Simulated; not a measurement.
# Mn10P4, r2SCAN: a self-consistent calculation at fixed positions

Program: an electronic-structure code (development build), plane waves with its own PAW datasets. The cell is a known structure type with other elements put in, at an estimated volume. It was generated, and needn't be a real material.

## Input

Lengths are in Å, energies in eV and positions fractional. Keys for the starting density, mixing and convergence are left out.

```yaml
crystal:
  lattice:
    - [0.0, 4.933909, 0.0]
    - [6.278405, -2.466954, 0.0]
    - [0.736461, 0.0, -5.43341]
  atoms:
    - { symbol: Mn, position: [0.192, 0.198, 0.564] }
    - { symbol: Mn, position: [0.994, 0.802, 0.936] }
    - { symbol: Mn, position: [0.808, 0.802, 0.436] }
    - { symbol: Mn, position: [0.006, 0.198, 0.064] }
    - { symbol: Mn, position: [0.818, 0.444, 0.7] }
    - { symbol: Mn, position: [0.374, 0.556, 0.8] }
    - { symbol: Mn, position: [0.182, 0.556, 0.3] }
    - { symbol: Mn, position: [0.626, 0.444, 0.2] }
    - { symbol: Mn, position: [0.591, 0.0, 0.75] }
    - { symbol: Mn, position: [0.409, 0.0, 0.25] }
    - { symbol: P, position: [0.4163, 0.2246, 0.9257] }
    - { symbol: P, position: [0.1917, 0.7754, 0.5743] }
    - { symbol: P, position: [0.5837, 0.7754, 0.0743] }
    - { symbol: P, position: [0.8083, 0.2246, 0.4257] }
kpoints:
  mp_grid: { grid: [4, 3, 4], shift: [0.0, 0.5, 0.5] }
magnetization:
  spin_polarized: false
scf:
  occupations: { method: cold, width: 0.2511 }
  lower_state_search: "off"
hamiltonian:
  pseudopotentials: { kind: paw }
  xc: r2scan
basis:
  ecutwfc: 500
```

## Result

- Free energy: -42073.9016 eV per cell, -3005.2787 eV per atom (its zero depends on the PAW datasets)
- Energy extrapolated to zero smearing: -42073.8965 eV per cell
- Valence electrons: 170
- k-points at the start of the run: 24
- Spin: not polarised

Electrons near each atom are the smooth valence density's integral over a sphere (radii in Å: Mn 1.40, P 1.39). The spheres may overlap, only waves up to 11 Å⁻¹ are summed, and the values aren't ionic charges.

| Atom | Electrons |
|---|---|
| Mn 1 | 14.87 |
| Mn 2 | 14.87 |
| Mn 3 | 14.87 |
| Mn 4 | 14.87 |
| Mn 5 | 15.01 |
| Mn 6 | 15.00 |
| Mn 7 | 15.01 |
| Mn 8 | 15.00 |
| Mn 9 | 15.28 |
| Mn 10 | 15.28 |
| P 11 | 5.78 |
| P 12 | 5.78 |
| P 13 | 5.78 |
| P 14 | 5.78 |

Long-wave Fourier components of the smooth valence density, as its integral over the cell times exp(-iG·r), in electrons:

| h k l | d, Å | Re | Im |
|---|---|---|---|
| 0 1 0 | 6.221 | -3.96 | 0.00 |
| 1 0 0 | 4.587 | 2.48 | 0.00 |
| 1 -1 0 | 4.587 | 2.48 | 0.00 |
| 1 0 1 | 3.594 | -5.36 | 0.00 |
| 1 -1 -1 | 3.594 | 5.36 | 0.00 |
| 1 0 -1 | 3.422 | 6.16 | 0.00 |
| 1 -1 1 | 3.422 | -6.16 | 0.00 |
| 1 1 0 | 3.175 | -9.44 | 0.00 |
| 1 -2 0 | 3.175 | -9.44 | 0.00 |
| 0 2 0 | 3.111 | 12.7 | 0.00 |
| 1 1 1 | 2.873 | 17.1 | 0.00 |
| 1 -2 -1 | 2.873 | -17.1 | 0.00 |
| 0 0 2 | 2.717 | -20.7 | 0.00 |
| 1 1 -1 | 2.626 | 23.9 | 0.00 |

This state isn't known to be the ground state.
